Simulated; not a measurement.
# K2Al2Si2O8Fe, PBE +U: a self-consistent calculation at fixed positions

Program: an electronic-structure code (development build), plane waves with its own PAW datasets. The cell is a crystal's, with a point defect. It was generated, and needn't be a real material.

## Input

Lengths are in Å, energies in eV and positions fractional. Keys for the starting density, mixing and convergence are left out.

```yaml
crystal:
  lattice:
    - [2.68216, 4.567939, 0.024135]
    - [-2.701855, 4.57931, 0.01703]
    - [0.011994, 0.040122, 8.975247]
  atoms:
    - { symbol: K, position: [0.015011, 0.992937, 0.252806] }
    - { symbol: K, position: [0.985858, 0.996799, 0.751838] }
    - { symbol: Al, position: [0.320821, 0.33264, 0.049666] }
    - { symbol: Al, position: [0.681457, 0.658109, 0.560874] }
    - { symbol: Si, position: [0.346171, 0.330849, 0.446175] }
    - { symbol: Si, position: [0.678334, 0.659317, 0.938407] }
    - { symbol: O, position: [0.584411, 0.419128, 0.996233] }
    - { symbol: O, position: [0.9905, 0.621281, 0.995335] }
    - { symbol: O, position: [0.404041, 0.971276, 0.017138] }
    - { symbol: O, position: [0.021919, 0.584921, 0.498593] }
    - { symbol: O, position: [0.596648, 0.394854, 0.495235] }
    - { symbol: O, position: [0.392647, 0.006929, 0.508981] }
    - { symbol: O, position: [0.354062, 0.316619, 0.267979] }
    - { symbol: O, position: [0.668925, 0.668586, 0.759178] }
    - { symbol: Fe, position: [0.623719, 0.595931, 0.151804], spin: 4.0 }
kpoints:
  mp_grid: { grid: [4, 4, 2], shift: [0.5, 0.0, 0.5] }
magnetization:
  spin_polarized: true
scf:
  occupations: { method: gaussian, width: 0.0448 }
hamiltonian:
  pseudopotentials: { kind: paw }
  xc: pbe
  hubbard:
    sites: [{ species: Fe, l: d, u_eff: 2.81 }]
    projectors: all-electron-ortho-atomic
basis:
  ecutwfc: 420
```

## Result

- Free energy: -14452.3662 eV per cell, -963.4911 eV per atom (its zero depends on the PAW datasets)
- Energy extrapolated to zero smearing: -14452.3644 eV per cell
- Valence electrons: 96
- k-points at the start of the run: 16
- Spin: collinear
- Total spin moment of the cell: about 3.5 μB

Electrons near each atom are the smooth valence density's integral over a sphere (radii in Å: K 1.40, Al 1.40, Si 1.40, O 0.95, Fe 1.40). The spheres may overlap, only waves up to 11 Å⁻¹ are summed, and the values aren't ionic charges. The spin moments are the program's own, from other spheres that don't overlap.

| Atom | Electrons | Spin moment, μB |
|---|---|---|
| K 1 | 7.86 | 0.03 |
| K 2 | 7.81 | 0.00 |
| Al 3 | 3.99 | 0.00 |
| Al 4 | 4.19 | 0.00 |
| Si 5 | 7.10 | 0.00 |
| Si 6 | 7.28 | -0.01 |
| O 7 | 6.02 | 0.04 |
| O 8 | 5.87 | 0.03 |
| O 9 | 5.84 | 0.03 |
| O 10 | 5.88 | 0.01 |
| O 11 | 5.92 | 0.01 |
| O 12 | 5.82 | 0.01 |
| O 13 | 5.84 | 0.04 |
| O 14 | 5.90 | 0.00 |
| Fe 15 | 16.29 | 2.28 |

Eigenvalues of the Hubbard occupation matrices (spin up; spin down):

- Fe 15 3d: 0.92 0.96 0.98 0.98 0.99; 0.03 0.04 0.10 0.90 0.94

Long-wave Fourier components of the smooth valence density, as its integral over the cell times exp(-iG·r), in electrons:

| h k l | d, Å | Re | Im |
|---|---|---|---|
| 0 0 1 | 8.975 | 8.30 | -12.5 |
| 0 1 0 | 4.649 | -13.1 | 9.25 |
| 1 0 0 | 4.631 | -12.6 | 9.14 |
| 1 1 0 | 4.574 | 1.20 | -12.9 |
| 0 0 2 | 4.487 | 8.72 | -10.3 |
| 0 1 1 | 4.131 | -10.9 | 17.1 |
| 1 0 1 | 4.127 | -9.59 | 16.9 |
| 0 1 -1 | 4.124 | -1.27 | 1.13 |
| 1 0 -1 | 4.104 | -1.19 | -0.44 |
| 1 1 1 | 4.090 | 0.91 | -12.7 |
| 1 1 -1 | 4.060 | 3.08 | -7.99 |
| 1 0 2 | 3.234 | -2.96 | 4.13 |
| 0 1 2 | 3.232 | -3.66 | 4.79 |
| 0 1 -2 | 3.225 | -17.7 | -7.76 |

This state isn't known to be the ground state.
